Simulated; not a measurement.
# Se4Ru, PBE with spin-orbit coupling: a self-consistent calculation at fixed positions

Program: an electronic-structure code (development build), plane waves with its own PAW datasets. The cell is a known structure type with other elements put in, then strained and with its atoms displaced. It was generated, and needn't be a real material.

## Input

Lengths are in Å, energies in eV and positions fractional. Keys for the starting density, mixing and convergence are left out.

```yaml
crystal:
  lattice:
    - [4.028276, 4.322752, 0.09214]
    - [3.980751, -4.277493, 0.04779]
    - [-0.062827, -0.018963, -3.500682]
  atoms:
    - { symbol: Se, position: [0.188977, 0.79718, 0.497123] }
    - { symbol: Se, position: [0.825389, 0.172089, 0.484577] }
    - { symbol: Ru, position: [0.010017, 0.994476, 0.016783] }
    - { symbol: Se, position: [0.2858, 0.276832, 0.980761] }
    - { symbol: Se, position: [0.717491, 0.700103, 0.991688] }
kpoints:
  mp_grid: { grid: [3, 3, 5], shift: [0.0, 0.0, 0.5] }
magnetization:
  noncollinear: true
  spin_orbit: true
scf:
  occupations: { method: fermi_dirac, width: 0.0679 }
hamiltonian:
  pseudopotentials: { kind: paw_fr }
  xc: pbe
basis:
  ecutwfc: 420
```

## Result

- Free energy: -27755.4780 eV per cell, -5551.0956 eV per atom (its zero depends on the PAW datasets)
- Energy extrapolated to zero smearing: -27755.4424 eV per cell
- Valence electrons: 80
- k-points at the start of the run: 23
- Spin: spinor wavefunctions, with every site's spin moment under 0.01 μB

Electrons near each atom are the smooth valence density's integral over a sphere (radii in Å: Se 1.40, Ru 1.40). The spheres may overlap, only waves up to 11 Å⁻¹ are summed, and the values aren't ionic charges.

| Atom | Electrons |
|---|---|
| Se 1 | 15.01 |
| Se 2 | 15.09 |
| Ru 3 | 15.82 |
| Se 4 | 14.92 |
| Se 5 | 14.81 |

Long-wave Fourier components of the smooth valence density, as its integral over the cell times exp(-iG·r), in electrons:

| h k l | d, Å | Re | Im |
|---|---|---|---|
| 1 0 0 | 5.891 | 19.5 | -1.33 |
| 0 1 0 | 5.828 | 17.8 | 1.05 |
| 1 -1 0 | 4.300 | 20.6 | -0.85 |
| 1 1 0 | 4.002 | 14.3 | -0.47 |
| 0 0 1 | 3.499 | 10.7 | -0.48 |
| 1 0 -1 | 3.053 | -5.35 | 1.97 |
| 0 1 -1 | 3.025 | -3.78 | 1.17 |
| 0 1 1 | 2.975 | -3.71 | -2.77 |
| 1 0 1 | 2.966 | -2.57 | -2.00 |
| 2 0 0 | 2.946 | -23.9 | 0.47 |
| 0 2 0 | 2.914 | -23.9 | -4.96 |
| 1 -1 -1 | 2.728 | 41.7 | -5.92 |
| 2 -1 0 | 2.708 | -13.9 | 2.48 |
| 1 -1 1 | 2.700 | 42.8 | -2.89 |

This state isn't known to be the ground state.
